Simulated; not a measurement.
# Y4Pd12, r2SCAN: a self-consistent calculation at fixed positions

Program: an electronic-structure code (development build), plane waves with its own PAW datasets. The cell is a known structure type with other elements put in, at an estimated volume. It was generated, and needn't be a real material.

## Input

Lengths are in Å, energies in eV and positions fractional. Keys for the starting density, mixing and convergence are left out.

```yaml
crystal:
  lattice:
    - [3.002324, 5.200173, 0.0]
    - [-3.002324, 5.200173, 0.0]
    - [0.0, 0.0, 9.881134]
  atoms:
    - { symbol: "Y", position: [0.0, 0.0, 0.0] }
    - { symbol: "Y", position: [0.0, 0.0, 0.5] }
    - { symbol: "Y", position: [0.3333, 0.3334, 0.25] }
    - { symbol: "Y", position: [0.6666, 0.6667, 0.75] }
    - { symbol: Pd, position: [0.833, 0.833, 0.25] }
    - { symbol: Pd, position: [0.167, 0.666, 0.75] }
    - { symbol: Pd, position: [0.334, 0.833, 0.25] }
    - { symbol: Pd, position: [0.167, 0.167, 0.75] }
    - { symbol: Pd, position: [0.833, 0.334, 0.25] }
    - { symbol: Pd, position: [0.666, 0.167, 0.75] }
    - { symbol: Pd, position: [0.5, 0.5, 0.0] }
    - { symbol: Pd, position: [0.5, 0.0, 0.5] }
    - { symbol: Pd, position: [0.0, 0.5, 0.0] }
    - { symbol: Pd, position: [0.5, 0.5, 0.5] }
    - { symbol: Pd, position: [0.5, 0.0, 0.0] }
    - { symbol: Pd, position: [0.0, 0.5, 0.5] }
kpoints:
  mp_grid: { grid: [4, 4, 2], shift: [0.0, 0.0, 0.0] }
magnetization:
  spin_polarized: false
scf:
  occupations: { method: fermi_dirac }
  lower_state_search: "off"
hamiltonian:
  pseudopotentials: { kind: paw }
  xc: r2scan
basis:
  ecutwfc: 500
```

## Result

- Free energy: -99280.4291 eV per cell, -6205.0268 eV per atom (its zero depends on the PAW datasets)
- Energy extrapolated to zero smearing: -99280.3180 eV per cell
- Valence electrons: 260
- k-points at the start of the run: 14
- Spin: not polarised

Electrons near each atom are the smooth valence density's integral over a sphere (radii in Å: Y 1.40, Pd 1.40). The spheres may overlap, only waves up to 11 Å⁻¹ are summed, and the values aren't ionic charges.

| Atom | Electrons |
|---|---|
| Y 1 | 8.83 |
| Y 2 | 8.83 |
| Y 3 | 8.84 |
| Y 4 | 8.84 |
| Pd 5 | 17.23 |
| Pd 6 | 17.23 |
| Pd 7 | 17.23 |
| Pd 8 | 17.23 |
| Pd 9 | 17.23 |
| Pd 10 | 17.23 |
| Pd 11 | 17.22 |
| Pd 12 | 17.23 |
| Pd 13 | 17.23 |
| Pd 14 | 17.22 |
| Pd 15 | 17.23 |
| Pd 16 | 17.23 |

Long-wave Fourier components of the smooth valence density, as the integral over the cell of the density times exp(-iG·r), in electrons:

| h k l | d, Å | Re | Im |
|---|---|---|---|
| 0 1 0 | 5.200 | -7.47 | 0.00 |
| 1 0 0 | 5.200 | -7.47 | 0.00 |
| 1 1 0 | 5.200 | -7.47 | 0.00 |
| 0 1 1 | 4.602 | 12.7 | 0.00 |
| 0 1 -1 | 4.602 | -12.7 | 0.00 |
| 1 0 1 | 4.602 | 12.7 | 0.00 |
| 1 0 -1 | 4.602 | -12.7 | 0.00 |
| 1 1 1 | 4.602 | -12.7 | 0.00 |
| 1 1 -1 | 4.602 | 12.7 | 0.00 |
| 0 1 2 | 3.582 | -20.8 | 0.00 |
| 0 1 -2 | 3.582 | -20.8 | 0.00 |
| 1 0 2 | 3.582 | -20.8 | 0.00 |
| 1 0 -2 | 3.582 | -20.8 | 0.00 |
| 1 1 2 | 3.582 | -20.8 | 0.00 |

This state isn't known to be the ground state.
